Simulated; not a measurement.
# PdY, r2SCAN: a self-consistent calculation at fixed positions

Program: an electronic-structure code (development build), plane waves with its own PAW datasets. The cell is a known structure type with other elements put in, then strained and with its atoms displaced. It was generated, and needn't be a real material.

## Input

Lengths are in Å, energies in eV and positions fractional. Keys for the starting density, mixing and convergence are left out.

```yaml
crystal:
  lattice:
    - [3.490061, -0.021084, -0.041672]
    - [-0.021084, 3.500274, 0.100326]
    - [-0.041672, 0.100326, 3.435831]
  atoms:
    - { symbol: Pd, position: [0.960016, 0.966808, 0.98374] }
    - { symbol: "Y", position: [0.542693, 0.473424, 0.528233] }
kpoints:
  mp_grid: { grid: [5, 5, 5], shift: [0.5, 0.5, 0.0] }
magnetization:
  spin_polarized: false
scf:
  occupations: { method: cold, width: 0.0687 }
  lower_state_search: "off"
hamiltonian:
  pseudopotentials: { kind: paw }
  xc: r2scan
basis:
  ecutwfc: 500
```

## Result

- Free energy: -10847.0743 eV per cell, -5423.5371 eV per atom (its zero depends on the PAW datasets)
- Energy extrapolated to zero smearing: -10847.0740 eV per cell
- Valence electrons: 29
- k-points at the start of the run: 63
- Spin: not polarised

Electrons near each atom are the smooth valence density's integral over a sphere (radii in Å: Pd 1.40, Y 1.40). The spheres may overlap, only waves up to 11 Å⁻¹ are summed, and the values aren't ionic charges.

| Atom | Electrons |
|---|---|
| Pd 1 | 17.41 |
| Y 2 | 8.94 |

Long-wave Fourier components of the smooth valence density, as its integral over the cell times exp(-iG·r), in electrons:

| h k l | d, Å | Re | Im |
|---|---|---|---|
| 0 1 0 | 3.496 | 6.74 | 1.69 |
| 1 0 0 | 3.489 | 6.72 | 4.91 |
| 0 0 1 | 3.431 | 6.91 | 2.40 |
| 0 1 1 | 2.522 | 13.6 | 3.00 |
| 1 -1 0 | 2.483 | 13.4 | -1.29 |
| 1 0 -1 | 2.476 | 13.7 | 1.08 |
| 1 1 0 | 2.456 | 12.6 | 3.88 |
| 1 0 1 | 2.418 | 12.4 | 1.60 |
| 0 1 -1 | 2.381 | 12.9 | 2.28 |
| 1 -1 -1 | 2.069 | 4.66 | 0.34 |
| 1 1 1 | 2.020 | 3.40 | 4.76 |
| 1 1 -1 | 1.975 | 3.89 | 2.28 |
| 1 -1 1 | 1.959 | 4.70 | 2.61 |
| 0 2 0 | 1.748 | 7.29 | 3.04 |

This state isn't known to be the ground state.
